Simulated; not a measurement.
# WSi4Ti2, a composed functional: a self-consistent calculation at fixed positions

Program: an electronic-structure code (development build), plane waves with its own PAW datasets. The cell is a known structure type with other elements put in, at an estimated volume. It was generated, and needn't be a real material.

## Input

Lengths are in Å, energies in eV and positions fractional. Keys for the starting density, mixing and convergence are left out.

```yaml
crystal:
  lattice:
    - [-3.117666, 3.117666, 2.547271]
    - [3.117666, -3.117666, 2.547271]
    - [3.117666, 3.117666, -2.547271]
  atoms:
    - { symbol: W, position: [0.0, 0.0, 0.0] }
    - { symbol: Si, position: [0.303, 0.303, 0.606] }
    - { symbol: Si, position: [0.303, 0.697, 0.0] }
    - { symbol: Si, position: [0.697, 0.697, 0.394] }
    - { symbol: Si, position: [0.697, 0.303, 0.0] }
    - { symbol: Ti, position: [0.75, 0.25, 0.5] }
    - { symbol: Ti, position: [0.25, 0.75, 0.5] }
kpoints:
  mp_grid: { grid: [3, 3, 2], shift: [0, 0, 0] }
magnetization:
  spin_polarized: false
scf:
  occupations: { method: methfessel_paxton, width: 0.2306 }
hamiltonian:
  pseudopotentials: { kind: paw }
  xc:
    exchange: pbe
    correlation: pbe
    exx: { coeff: 0.391, omega: 0.236 }
basis:
  ecutwfc: 420
```

## Result

The hybrid ran on the mesh above. Its free energy and density were then corrected to a 5×5×4 mesh, by adding the change that a PBE run showed between the two meshes.

- Free energy: -17930.9756 eV per cell, -2561.5679 eV per atom (its zero depends on the PAW datasets)
- Valence electrons: 54
- k-points at the start of the run: 8
- Spin: not polarised

Electrons near each atom are the smooth valence density's integral over a sphere (radii in Å: W 1.40, Si 1.40, Ti 1.40). The spheres may overlap, only waves up to 11 Å⁻¹ are summed, and the values aren't ionic charges.

| Atom | Electrons |
|---|---|
| W 1 | 12.23 |
| Si 2 | 3.72 |
| Si 3 | 3.73 |
| Si 4 | 3.72 |
| Si 5 | 3.73 |
| Ti 6 | 11.47 |
| Ti 7 | 11.47 |

Long-wave Fourier components of the smooth valence density, as its integral over the cell times exp(-iG·r), in electrons:

| h k l | d, Å | Re | Im |
|---|---|---|---|
| 0 0 1 | 4.409 | -7.66 | 0.00 |
| 1 -1 0 | 4.409 | -7.66 | 0.00 |
| 0 1 0 | 3.945 | 7.01 | 0.00 |
| 0 1 -1 | 3.945 | 7.01 | 0.00 |
| 1 0 0 | 3.945 | 7.01 | 0.00 |
| 1 0 -1 | 3.945 | 7.01 | 0.00 |
| 1 -1 1 | 3.118 | 19.0 | 0.00 |
| 1 -1 -1 | 3.118 | 19.0 | 0.00 |
| 1 1 -1 | 2.547 | -4.27 | 0.00 |
| 0 1 1 | 2.446 | 6.00 | 0.00 |
| 0 1 -2 | 2.446 | 5.97 | 0.00 |
| 1 0 1 | 2.446 | 6.00 | 0.00 |
| 1 0 -2 | 2.446 | 5.97 | 0.00 |
| 1 -2 0 | 2.446 | 5.99 | 0.00 |

This state isn't known to be the ground state.
